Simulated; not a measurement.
# OsZnBa2O6, PBEsol +U with spin-orbit coupling: a self-consistent calculation at fixed positions

Program: an electronic-structure code (development build), plane waves with its own PAW datasets. The cell is a known structure type with other elements put in, at an estimated volume. It was generated, and needn't be a real material.

## Input

Lengths are in Å, energies in eV and positions fractional. Keys for the starting density, mixing and convergence are left out.

```yaml
crystal:
  lattice:
    - [0.0, 4.01303016, 4.01303016]
    - [4.01303016, 0.0, 4.01303016]
    - [4.01303016, 4.01303016, 0.0]
  atoms:
    - { symbol: Os, position: [0.0, 0.0, 0.0] }
    - { symbol: Zn, position: [0.5, 0.5, 0.5] }
    - { symbol: Ba, position: [0.25, 0.25, 0.25] }
    - { symbol: Ba, position: [0.75, 0.75, 0.75] }
    - { symbol: O, position: [0.764139555, 0.235860445, 0.235860445] }
    - { symbol: O, position: [0.235860445, 0.764139555, 0.764139555] }
    - { symbol: O, position: [0.235860445, 0.764139555, 0.235860445] }
    - { symbol: O, position: [0.764139555, 0.235860445, 0.764139555] }
    - { symbol: O, position: [0.235860445, 0.235860445, 0.764139555] }
    - { symbol: O, position: [0.764139555, 0.764139555, 0.235860445] }
kpoints:
  mp_grid: { grid: [4, 4, 4], shift: [0.0, 0.0, 0.0] }
magnetization:
  noncollinear: true
  spin_orbit: true
scf:
  occupations: { method: fermi_dirac, width: 0.0491 }
hamiltonian:
  pseudopotentials: { kind: paw_fr }
  xc: pbesol
  hubbard:
    projectors: all-electron-ortho-atomic
    sites: [{ species: Os, l: d, u: 3.5, j: 0.45 }]
basis:
  ecutwfc: 420
```

## Result

- Free energy: -29661.6848 eV per cell, -2966.1685 eV per atom (its zero depends on the PAW datasets)
- Energy extrapolated to zero smearing: -29661.6761 eV per cell
- Valence electrons: 84
- k-points at the start of the run: 36 (the crystal's symmetry wasn't imposed)
- Spin: spinor wavefunctions, with every site's spin moment under 0.01 μB

Electrons near each atom are the smooth valence density's integral over a sphere (radii in Å: Os 1.40, Zn 1.40, Ba 1.40, O 0.95). The spheres may overlap, only waves up to 11 Å⁻¹ are summed, and the values aren't ionic charges.

| Atom | Electrons |
|---|---|
| Os 1 | 16.14 |
| Zn 2 | 11.46 |
| Ba 3 | 7.40 |
| Ba 4 | 7.40 |
| O 5 | 5.72 |
| O 6 | 5.72 |
| O 7 | 5.72 |
| O 8 | 5.72 |
| O 9 | 5.72 |
| O 10 | 5.72 |

Eigenvalues of the Hubbard occupation matrices (spin and orbital together):

- Os 1 5d: 0.44 0.44 0.45 0.45 0.46 0.46 0.61 0.61 0.92 0.92

Long-wave Fourier components of the smooth valence density, as its integral over the cell times exp(-iG·r), in electrons:

| h k l | d, Å | Re | Im |
|---|---|---|---|
| 0 0 1 | 4.634 | 4.92 | 0.00 |
| 0 1 0 | 4.634 | 4.92 | 0.00 |
| 1 0 0 | 4.634 | 4.92 | 0.00 |
| 1 1 1 | 4.634 | 4.92 | 0.00 |
| 0 1 1 | 4.013 | 20.5 | 0.00 |
| 1 0 1 | 4.013 | 20.5 | 0.00 |
| 1 1 0 | 4.013 | 20.5 | 0.00 |
| 0 1 -1 | 2.838 | 14.3 | 0.00 |
| 1 0 -1 | 2.838 | 14.3 | 0.00 |
| 1 1 2 | 2.838 | 14.2 | 0.00 |
| 1 -1 0 | 2.838 | 14.3 | 0.00 |
| 1 2 1 | 2.838 | 14.2 | 0.00 |
| 2 1 1 | 2.838 | 14.2 | 0.00 |
| 0 1 2 | 2.420 | -1.18 | 0.00 |

A later search on this cell and these settings reached a state 28 meV per atom lower, so the state above isn't the ground state.
